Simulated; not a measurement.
# Sn2, PBE: a self-consistent calculation at fixed positions

Program: an electronic-structure code (development build), plane waves with its own PAW datasets. The system is an isolated atom, molecule or cluster in a periodic box.

## Input

Lengths are in Å, energies in eV and positions fractional. Keys for the starting density, mixing and convergence are left out.

```yaml
crystal:
  lattice:
    - [10.329767, 0.0, 0.0]
    - [0.0, 11.870208, 0.0]
    - [0.0, 0.0, 14.141165]
  atoms:
    - { symbol: Sn, position: [0.65728, 0.933588, 0.384669] }
    - { symbol: Sn, position: [0.681217, 0.050709, 0.23237] }
kpoints:
  mp_grid: { grid: [1, 1, 1], shift: [0.0, 0.0, 0.0] }
magnetization:
  spin_polarized: false
scf:
  occupations: { method: cold, width: 0.0149 }
  lower_state_search: "off"
hamiltonian:
  pseudopotentials: { kind: paw }
  xc: pbe
basis:
  ecutwfc: 420
```

## Result

- Free energy: -12044.0931 eV per cell, -6022.0466 eV per atom (its zero depends on the PAW datasets)
- Energy extrapolated to zero smearing: -12044.0895 eV per cell
- Valence electrons: 28
- k-points at the start of the run: 1
- Spin: not polarised

Electrons near each atom are the smooth valence density's integral over a sphere (radii in Å: Sn 1.40). The spheres may overlap, only waves up to 11 Å⁻¹ are summed, and the values aren't ionic charges.

| Atom | Electrons |
|---|---|
| Sn 1 | 12.15 |
| Sn 2 | 12.15 |

Long-wave Fourier components of the smooth valence density, as its integral over the cell times exp(-iG·r), in electrons:

| h k l | d, Å | Re | Im |
|---|---|---|---|
| 0 0 1 | 14.141 | -8.65 | -22.5 |
| 0 1 0 | 11.870 | 24.9 | 1.23 |
| 1 0 0 | 10.330 | -12.8 | 23.0 |
| 0 1 1 | 9.092 | -8.08 | -24.5 |
| 0 1 -1 | 9.092 | -6.96 | 15.7 |
| 1 0 1 | 8.341 | 23.3 | 3.28 |
| 1 0 -1 | 8.341 | -14.0 | -16.7 |
| 1 1 0 | 7.792 | -12.1 | 19.4 |
| 1 -1 0 | 7.792 | -10.7 | 21.7 |
| 0 0 2 | 7.071 | -10.6 | 9.58 |
| 1 1 1 | 6.825 | 24.2 | 4.62 |
| 1 1 -1 | 6.825 | -8.94 | -11.9 |
| 1 -1 1 | 6.825 | 17.5 | 1.59 |
| 1 -1 -1 | 6.825 | -16.4 | -17.8 |

This state isn't known to be the ground state.
